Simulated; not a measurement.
# Si12Hf12Pt12, PBEsol: a self-consistent calculation at fixed positions

Program: an electronic-structure code (development build), plane waves with its own PAW datasets. The cell is a slab in vacuum. It was generated, and needn't be a real material.

## Input

Lengths are in Å, energies in eV and positions fractional. Keys for the starting density, mixing and convergence are left out.

```yaml
crystal:
  lattice:
    - [6.522626, 0.0, 0.0]
    - [-0.000804, -8.568845, 0.0]
    - [0.0, 0.0, 19.758207]
  atoms:
    - { symbol: Si, position: [0.733378, 0.414843, 0.151837] }
    - { symbol: Si, position: [0.766428, 0.198739, 0.333085] }
    - { symbol: Si, position: [0.770502, 0.994576, 0.501434] }
    - { symbol: Si, position: [0.746764, 0.919792, 0.15519] }
    - { symbol: Si, position: [0.730615, 0.708507, 0.325138] }
    - { symbol: Si, position: [0.749958, 0.457683, 0.507488] }
    - { symbol: Si, position: [0.283581, 0.864607, 0.031868] }
    - { symbol: Si, position: [0.270102, 0.641673, 0.207533] }
    - { symbol: Si, position: [0.2817, 0.393533, 0.367827] }
    - { symbol: Si, position: [0.228711, 0.357801, 0.036542] }
    - { symbol: Si, position: [0.25526, 0.132182, 0.204315] }
    - { symbol: Si, position: [0.272368, 0.921189, 0.376529] }
    - { symbol: Hf, position: [0.049503, 0.107365, 0.075887] }
    - { symbol: Hf, position: [0.063496, 0.855384, 0.242058] }
    - { symbol: Hf, position: [0.038885, 0.668129, 0.426906] }
    - { symbol: Hf, position: [0.471652, 0.592709, 0.079171] }
    - { symbol: Hf, position: [0.486597, 0.369031, 0.259109] }
    - { symbol: Hf, position: [0.468446, 0.1289, 0.422796] }
    - { symbol: Hf, position: [0.537224, 0.185836, 0.100821] }
    - { symbol: Hf, position: [0.522536, 0.954059, 0.270304] }
    - { symbol: Hf, position: [0.542133, 0.764361, 0.460655] }
    - { symbol: Hf, position: [0.960588, 0.685708, 0.095288] }
    - { symbol: Hf, position: [0.954123, 0.466255, 0.269648] }
    - { symbol: Hf, position: [0.997743, 0.253192, 0.453115] }
    - { symbol: Pt, position: [0.156597, 0.40178, 0.155208] }
    - { symbol: Pt, position: [0.148168, 0.16819, 0.313796] }
    - { symbol: Pt, position: [0.168095, 0.962431, 0.481036] }
    - { symbol: Pt, position: [0.349118, 0.872035, 0.147513] }
    - { symbol: Pt, position: [0.354587, 0.64109, 0.306636] }
    - { symbol: Pt, position: [0.359378, 0.419896, 0.503953] }
    - { symbol: Pt, position: [0.640022, 0.862796, 0.046838] }
    - { symbol: Pt, position: [0.662246, 0.673436, 0.215168] }
    - { symbol: Pt, position: [0.674385, 0.445938, 0.371842] }
    - { symbol: Pt, position: [0.848659, 0.401561, 0.038536] }
    - { symbol: Pt, position: [0.851725, 0.170333, 0.21421] }
    - { symbol: Pt, position: [0.894691, 0.946301, 0.383946] }
kpoints:
  mp_grid: { grid: [3, 2, 1], shift: [0.5, 0.0, 0.0] }
magnetization:
  spin_polarized: false
scf:
  occupations: { method: gaussian, width: 0.0287 }
  lower_state_search: "off"
hamiltonian:
  pseudopotentials: { kind: paw }
  xc: pbesol
basis:
  ecutwfc: 420
```

## Result

- Free energy: -343254.9200 eV per cell, -9534.8589 eV per atom (its zero depends on the PAW datasets)
- Energy extrapolated to zero smearing: -343254.9098 eV per cell
- Valence electrons: 576
- k-points at the start of the run: 4
- Spin: not polarised

Electrons near each atom are the smooth valence density's integral over a sphere (radii in Å: Si 1.40, Hf 1.40, Pt 1.40). The spheres may overlap, only waves up to 11 Å⁻¹ are summed, and the values aren't ionic charges.

| Atom | Electrons |
|---|---|
| Si 1 | 3.91 |
| Si 2 | 4.01 |
| Si 3 | 3.36 |
| Si 4 | 3.97 |
| Si 5 | 4.03 |
| Si 6 | 3.14 |
| Si 7 | 3.62 |
| Si 8 | 4.89 |
| Si 9 | 3.82 |
| Si 10 | 3.54 |
| Si 11 | 3.95 |
| Si 12 | 4.24 |
| Hf 13 | 23.91 |
| Hf 14 | 24.23 |
| Hf 15 | 23.81 |
| Hf 16 | 24.02 |
| Hf 17 | 24.29 |
| Hf 18 | 24.15 |
| Hf 19 | 23.94 |
| Hf 20 | 24.16 |
| Hf 21 | 23.82 |
| Hf 22 | 23.91 |
| Hf 23 | 24.15 |
| Hf 24 | 23.96 |
| Pt 25 | 17.28 |
| Pt 26 | 17.38 |
| Pt 27 | 17.25 |
| Pt 28 | 17.48 |
| Pt 29 | 17.55 |
| Pt 30 | 16.78 |
| Pt 31 | 17.23 |
| Pt 32 | 17.45 |
| Pt 33 | 17.31 |
| Pt 34 | 17.03 |
| Pt 35 | 17.23 |
| Pt 36 | 17.29 |

Long-wave Fourier components of the smooth valence density, as its integral over the cell times exp(-iG·r), in electrons:

| h k l | d, Å | Re | Im |
|---|---|---|---|
| 0 0 1 | 19.758 | -28.6 | -353 |
| 0 0 2 | 9.879 | 16.7 | -13.8 |
| 0 1 0 | 8.569 | -1.15 | 3.18 |
| 0 1 1 | 7.861 | -7.07 | 9.40 |
| 0 1 -1 | 7.861 | -14.8 | 5.41 |
| 0 0 3 | 6.586 | -39.5 | -108 |
| 1 0 0 | 6.523 | -2.05 | -7.25 |
| 0 1 2 | 6.473 | 16.6 | 7.32 |
| 0 1 -2 | 6.473 | 2.30 | -9.93 |
| 1 0 1 | 6.194 | -3.10 | 25.5 |
| 1 0 -1 | 6.194 | -0.09 | 24.1 |
| 1 0 2 | 5.443 | 3.10 | 5.23 |
| 1 0 -2 | 5.443 | 3.34 | -8.21 |
| 0 1 3 | 5.222 | -8.35 | -24.2 |

This state isn't known to be the ground state.
